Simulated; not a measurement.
# Br2Hf2S2, r2SCAN: a self-consistent calculation at fixed positions

Program: an electronic-structure code (development build), plane waves with its own PAW datasets. The cell is a known structure type with other elements put in, at an estimated volume. It was generated, and needn't be a real material.

## Input

Lengths are in Å, energies in eV and positions fractional. Keys for the starting density, mixing and convergence are left out.

```yaml
crystal:
  lattice:
    - [3.86946, 0.0, 0.0]
    - [0.0, 3.86946, 0.0]
    - [0.0, 0.0, 8.510668]
  atoms:
    - { symbol: Br, position: [0.0, 0.0, 0.0] }
    - { symbol: Br, position: [0.5, 0.5, 0.0] }
    - { symbol: Hf, position: [0.0, 0.5, 0.275] }
    - { symbol: Hf, position: [0.5, 0.0, 0.725] }
    - { symbol: S, position: [0.0, 0.5, 0.617] }
    - { symbol: S, position: [0.5, 0.0, 0.383] }
kpoints:
  mp_grid: { grid: [5, 5, 2], shift: [0.0, 0.0, 0.5] }
magnetization:
  spin_polarized: false
scf:
  occupations: { method: fermi_dirac }
  lower_state_search: "off"
hamiltonian:
  pseudopotentials: { kind: paw }
  xc: r2scan
basis:
  ecutwfc: 500
```

## Result

- Free energy: -38865.7019 eV per cell, -6477.6170 eV per atom (its zero depends on the PAW datasets)
- Energy extrapolated to zero smearing: -38865.5954 eV per cell
- Valence electrons: 78
- k-points at the start of the run: 6
- Spin: not polarised

Electrons near each atom are the smooth valence density's integral over a sphere (radii in Å: Br 1.40, Hf 1.40, S 1.32). The spheres may overlap, only waves up to 11 Å⁻¹ are summed, and the values aren't ionic charges.

| Atom | Electrons |
|---|---|
| Br 1 | 6.34 |
| Br 2 | 6.34 |
| Hf 3 | 23.60 |
| Hf 4 | 23.60 |
| S 5 | 5.29 |
| S 6 | 5.29 |

Long-wave Fourier components of the smooth valence density, as its integral over the cell times exp(-iG·r), in electrons:

| h k l | d, Å | Re | Im |
|---|---|---|---|
| 0 0 1 | 8.511 | -3.18 | 0.00 |
| 0 0 2 | 4.255 | -29.4 | 0.00 |
| 0 1 1 | 3.522 | 0.00 | 33.0 |
| 0 1 -1 | 3.522 | 0.00 | -33.0 |
| 1 0 1 | 3.522 | 0.00 | -33.0 |
| 1 0 -1 | 3.522 | 0.00 | 33.0 |
| 0 1 2 | 2.863 | 0.00 | -5.57 |
| 0 1 -2 | 2.863 | 0.00 | 5.57 |
| 1 0 2 | 2.863 | 0.00 | 5.57 |
| 1 0 -2 | 2.863 | 0.00 | -5.57 |
| 0 0 3 | 2.837 | 23.3 | 0.00 |
| 1 1 0 | 2.736 | -32.0 | 0.00 |
| 1 -1 0 | 2.736 | -32.0 | 0.00 |
| 1 1 1 | 2.605 | 12.0 | 0.00 |

This state isn't known to be the ground state.
